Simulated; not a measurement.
# Mo2O2Br2, r2SCAN: a self-consistent calculation at fixed positions

Program: an electronic-structure code (development build), plane waves with its own PAW datasets. The cell is a known structure type with other elements put in, then strained and with its atoms displaced. It was generated, and needn't be a real material.

## Input

Lengths are in Å, energies in eV and positions fractional. Keys for the starting density, mixing and convergence are left out.

```yaml
crystal:
  lattice:
    - [3.876004, -0.064053, -0.004246]
    - [-0.05359, 3.202389, 0.023125]
    - [-0.009189, 0.059815, 8.388649]
  atoms:
    - { symbol: Mo, position: [0.257866, 0.250953, 0.097161] }
    - { symbol: Mo, position: [0.763458, 0.748373, 0.901876] }
    - { symbol: O, position: [0.236349, 0.798684, 0.957177] }
    - { symbol: O, position: [0.746504, 0.242653, 0.029984] }
    - { symbol: Br, position: [0.240909, 0.773782, 0.322721] }
    - { symbol: Br, position: [0.751531, 0.252261, 0.678667] }
kpoints:
  mp_grid: { grid: [5, 6, 2], shift: [0.0, 0.5, 0.0] }
magnetization:
  spin_polarized: false
scf:
  occupations: { method: gaussian, width: 0.0335 }
  lower_state_search: "off"
hamiltonian:
  pseudopotentials: { kind: paw }
  xc: r2scan
basis:
  ecutwfc: 500
```

## Result

- Free energy: -16656.3446 eV per cell, -2776.0574 eV per atom (its zero depends on the PAW datasets)
- Energy extrapolated to zero smearing: -16656.3429 eV per cell
- Valence electrons: 54
- k-points at the start of the run: 30
- Spin: not polarised

Electrons near each atom are the smooth valence density's integral over a sphere (radii in Å: Mo 1.40, O 0.95, Br 1.40). The spheres may overlap, only waves up to 11 Å⁻¹ are summed, and the values aren't ionic charges.

| Atom | Electrons |
|---|---|
| Mo 1 | 13.38 |
| Mo 2 | 13.56 |
| O 3 | 6.00 |
| O 4 | 6.01 |
| Br 5 | 6.29 |
| Br 6 | 6.30 |

Long-wave Fourier components of the smooth valence density, as its integral over the cell times exp(-iG·r), in electrons:

| h k l | d, Å | Re | Im |
|---|---|---|---|
| 0 0 1 | 8.388 | 26.6 | 0.53 |
| 0 0 2 | 4.194 | 10.4 | 0.82 |
| 1 0 0 | 3.874 | 0.92 | 0.00 |
| 1 0 -1 | 3.520 | 15.0 | -0.60 |
| 1 0 1 | 3.515 | -14.1 | 0.77 |
| 0 1 0 | 3.201 | 1.92 | -0.23 |
| 0 1 1 | 3.005 | -4.47 | -0.44 |
| 0 1 -1 | 2.976 | 6.90 | -0.18 |
| 1 0 -2 | 2.849 | 6.13 | -1.07 |
| 1 0 2 | 2.843 | -5.78 | 1.47 |
| 0 0 3 | 2.796 | 7.64 | 0.67 |
| 0 1 2 | 2.562 | -17.6 | 0.30 |
| 0 1 -2 | 2.527 | 19.3 | -1.22 |
| 1 -1 0 | 2.509 | 1.28 | -2.72 |

This state isn't known to be the ground state.
